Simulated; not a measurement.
# Cu2Li2O4, LDA: a self-consistent calculation at fixed positions

Program: an electronic-structure code (development build), plane waves with its own PAW datasets. The cell is a known structure type with other elements put in, at an estimated volume. It was generated, and needn't be a real material.

## Input

Lengths are in Å, energies in eV and positions fractional. Keys for the starting density, mixing and convergence are left out.

```yaml
crystal:
  lattice:
    - [2.77284296, 0.0, 0.0]
    - [0.0, 5.69100018, 0.0]
    - [0.0, 0.0, 4.5195858]
  atoms:
    - { symbol: Cu, position: [0.25, 0.6347, 0.25] }
    - { symbol: Cu, position: [0.75, 0.3653, 0.75] }
    - { symbol: Li, position: [0.25, 0.126, 0.25] }
    - { symbol: Li, position: [0.75, 0.874, 0.75] }
    - { symbol: O, position: [0.25, 0.144, 0.75] }
    - { symbol: O, position: [0.75, 0.856, 0.25] }
    - { symbol: O, position: [0.25, 0.602, 0.75] }
    - { symbol: O, position: [0.75, 0.398, 0.25] }
kpoints:
  mp_grid: { grid: [6, 3, 4], shift: [0.0, 0.0, 0.5] }
magnetization:
  spin_polarized: false
scf:
  occupations: { method: fermi_dirac }
  lower_state_search: "off"
hamiltonian:
  pseudopotentials: { kind: paw }
  xc: lda
basis:
  ecutwfc: 420
```

## Result

- Free energy: -15734.3078 eV per cell, -1966.7885 eV per atom (its zero depends on the PAW datasets)
- Energy extrapolated to zero smearing: -15734.1890 eV per cell
- Valence electrons: 68
- k-points at the start of the run: 16
- Spin: not polarised

Electrons near each atom are the smooth valence density's integral over a sphere (radii in Å: Cu 1.40, Li 1.40, O 0.95). The spheres may overlap, only waves up to 11 Å⁻¹ are summed, and the values aren't ionic charges.

| Atom | Electrons |
|---|---|
| Cu 1 | 19.52 |
| Cu 2 | 19.52 |
| Li 3 | 3.33 |
| Li 4 | 3.33 |
| O 5 | 5.61 |
| O 6 | 5.61 |
| O 7 | 5.59 |
| O 8 | 5.59 |

Long-wave Fourier components of the smooth valence density, as its integral over the cell times exp(-iG·r), in electrons:

| h k l | d, Å | Re | Im |
|---|---|---|---|
| 0 1 0 | 5.691 | -21.5 | 0.00 |
| 0 1 1 | 3.539 | 21.9 | 0.00 |
| 0 1 -1 | 3.539 | -21.9 | 0.00 |
| 0 2 0 | 2.845 | -3.07 | 0.00 |
| 1 1 0 | 2.493 | 15.8 | 0.00 |
| 1 -1 0 | 2.493 | -15.8 | 0.00 |
| 0 2 1 | 2.408 | -14.5 | 0.00 |
| 0 2 -1 | 2.408 | 14.5 | 0.00 |
| 1 0 1 | 2.364 | -14.1 | 0.00 |
| 1 0 -1 | 2.364 | 14.1 | 0.00 |
| 0 0 2 | 2.260 | -41.5 | 0.00 |
| 1 1 1 | 2.183 | 12.6 | 0.00 |
| 1 1 -1 | 2.183 | -12.6 | 0.00 |
| 1 -1 1 | 2.183 | 12.6 | 0.00 |

This state isn't known to be the ground state.
